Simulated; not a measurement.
# SbN2, PBE: a self-consistent calculation at fixed positions

Program: an electronic-structure code (development build), plane waves with its own PAW datasets. The cell is a known structure type with other elements put in, then strained and with its atoms displaced. It was generated, and needn't be a real material.

## Input

Lengths are in Å, energies in eV and positions fractional. Keys for the starting density, mixing and convergence are left out.

```yaml
crystal:
  lattice:
    - [0.053599, 2.689526, 2.769948]
    - [2.787106, 0.057737, 2.765811]
    - [2.867099, 2.765382, -0.022256]
  atoms:
    - { symbol: Sb, position: [0.998467, 0.995289, 0.967509] }
    - { symbol: "N", position: [0.248611, 0.257499, 0.241422] }
    - { symbol: "N", position: [0.759157, 0.761501, 0.731633] }
kpoints:
  mp_grid: { grid: [6, 6, 6], shift: [0.0, 0.5, 0.5] }
magnetization:
  spin_polarized: false
scf:
  occupations: { method: gaussian, width: 0.1989 }
  lower_state_search: "off"
hamiltonian:
  pseudopotentials: { kind: paw }
  xc: pbe
basis:
  ecutwfc: 420
```

## Result

- Free energy: -7247.7851 eV per cell, -2415.9284 eV per atom (its zero depends on the PAW datasets)
- Energy extrapolated to zero smearing: -7247.7612 eV per cell
- Valence electrons: 25
- k-points at the start of the run: 108
- Spin: not polarised

Electrons near each atom are the smooth valence density's integral over a sphere (radii in Å: Sb 1.40, N 1.02). The spheres may overlap, only waves up to 11 Å⁻¹ are summed, and the values aren't ionic charges.

| Atom | Electrons |
|---|---|
| Sb 1 | 12.90 |
| N 2 | 4.58 |
| N 3 | 4.57 |

Long-wave Fourier components of the smooth valence density, as its integral over the cell times exp(-iG·r), in electrons:

| h k l | d, Å | Re | Im |
|---|---|---|---|
| 0 0 1 | 3.253 | 8.91 | 1.86 |
| 1 1 1 | 3.219 | 8.87 | 2.21 |
| 1 0 0 | 3.135 | 9.30 | 0.07 |
| 0 1 0 | 3.130 | 9.14 | 0.26 |
| 0 1 1 | 2.798 | 1.70 | 1.76 |
| 1 1 0 | 2.779 | 1.93 | 0.85 |
| 1 0 1 | 2.696 | 1.68 | 1.33 |
| 1 1 2 | 1.990 | 9.24 | 2.89 |
| 1 0 -1 | 1.981 | 9.58 | -1.56 |
| 1 2 1 | 1.963 | 9.37 | 1.34 |
| 0 1 -1 | 1.941 | 9.35 | -1.54 |
| 2 1 1 | 1.929 | 9.20 | 1.34 |
| 1 -1 0 | 1.896 | 9.13 | 0.02 |
| 0 1 2 | 1.709 | 4.48 | 2.06 |

This state isn't known to be the ground state.
